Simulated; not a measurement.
# Ba2S6Ta2, PBE: a self-consistent calculation at fixed positions

Program: an electronic-structure code (development build), plane waves with its own PAW datasets. The cell is strained, with displaced atoms. It was generated, and needn't be a real material.

## Input

Lengths are in Å, energies in eV and positions fractional. Keys for the starting density, mixing and convergence are left out.

```yaml
crystal:
  lattice:
    - [6.907036, -0.012116, 0.012362]
    - [-3.464011, 5.954465, -0.005005]
    - [0.010372, 0.001139, 5.821217]
  atoms:
    - { symbol: Ba, position: [0.337768, 0.696876, 0.762988] }
    - { symbol: Ba, position: [0.686112, 0.350227, 0.239006] }
    - { symbol: S, position: [0.124686, 0.303706, 0.245835] }
    - { symbol: S, position: [0.832775, 0.185142, 0.734941] }
    - { symbol: S, position: [0.620839, 0.812659, 0.290657] }
    - { symbol: S, position: [0.851621, 0.703318, 0.747022] }
    - { symbol: S, position: [0.139417, 0.76781, 0.264281] }
    - { symbol: S, position: [0.327032, 0.194544, 0.752867] }
    - { symbol: Ta, position: [0.023923, 0.031169, 0.00054] }
    - { symbol: Ta, position: [0.003661, 0.981955, 0.480886] }
kpoints:
  mp_grid: { grid: [3, 3, 3], shift: [0.5, 0.0, 0.5] }
magnetization:
  spin_polarized: false
scf:
  occupations: { method: fermi_dirac }
  lower_state_search: "off"
hamiltonian:
  pseudopotentials: { kind: paw }
  xc: pbe
basis:
  ecutwfc: 420
```

## Result

- Free energy: -37189.2914 eV per cell, -3718.9291 eV per atom (its zero depends on the PAW datasets)
- Energy extrapolated to zero smearing: -37189.2401 eV per cell
- Valence electrons: 82
- k-points at the start of the run: 14
- Spin: not polarised

Electrons near each atom are the smooth valence density's integral over a sphere (radii in Å: Ba 1.40, S 1.32, Ta 1.40). The spheres may overlap, only waves up to 11 Å⁻¹ are summed, and the values aren't ionic charges.

| Atom | Electrons |
|---|---|
| Ba 1 | 7.31 |
| Ba 2 | 7.31 |
| S 3 | 5.70 |
| S 4 | 5.34 |
| S 5 | 5.31 |
| S 6 | 5.58 |
| S 7 | 5.38 |
| S 8 | 5.51 |
| Ta 9 | 11.48 |
| Ta 10 | 11.44 |

Long-wave Fourier components of the smooth valence density, as its integral over the cell times exp(-iG·r), in electrons:

| h k l | d, Å | Re | Im |
|---|---|---|---|
| 1 -1 0 | 5.982 | 16.6 | 0.36 |
| 1 0 0 | 5.964 | 20.7 | -1.22 |
| 0 1 0 | 5.948 | 17.4 | 0.56 |
| 0 0 1 | 5.821 | -0.88 | -1.13 |
| 1 -1 1 | 4.178 | -1.79 | 1.26 |
| 1 0 1 | 4.173 | 3.08 | -3.98 |
| 1 -1 -1 | 4.166 | 1.43 | 0.17 |
| 0 1 1 | 4.161 | -2.85 | -2.35 |
| 0 1 -1 | 4.160 | 0.91 | -5.30 |
| 1 0 -1 | 4.159 | -3.24 | -0.28 |
| 2 -1 0 | 3.454 | 17.2 | -3.44 |
| 1 -2 0 | 3.444 | 17.0 | 3.62 |
| 1 1 0 | 3.434 | 16.5 | -3.62 |
| 2 -2 0 | 2.991 | 5.08 | -2.74 |

This state isn't known to be the ground state.
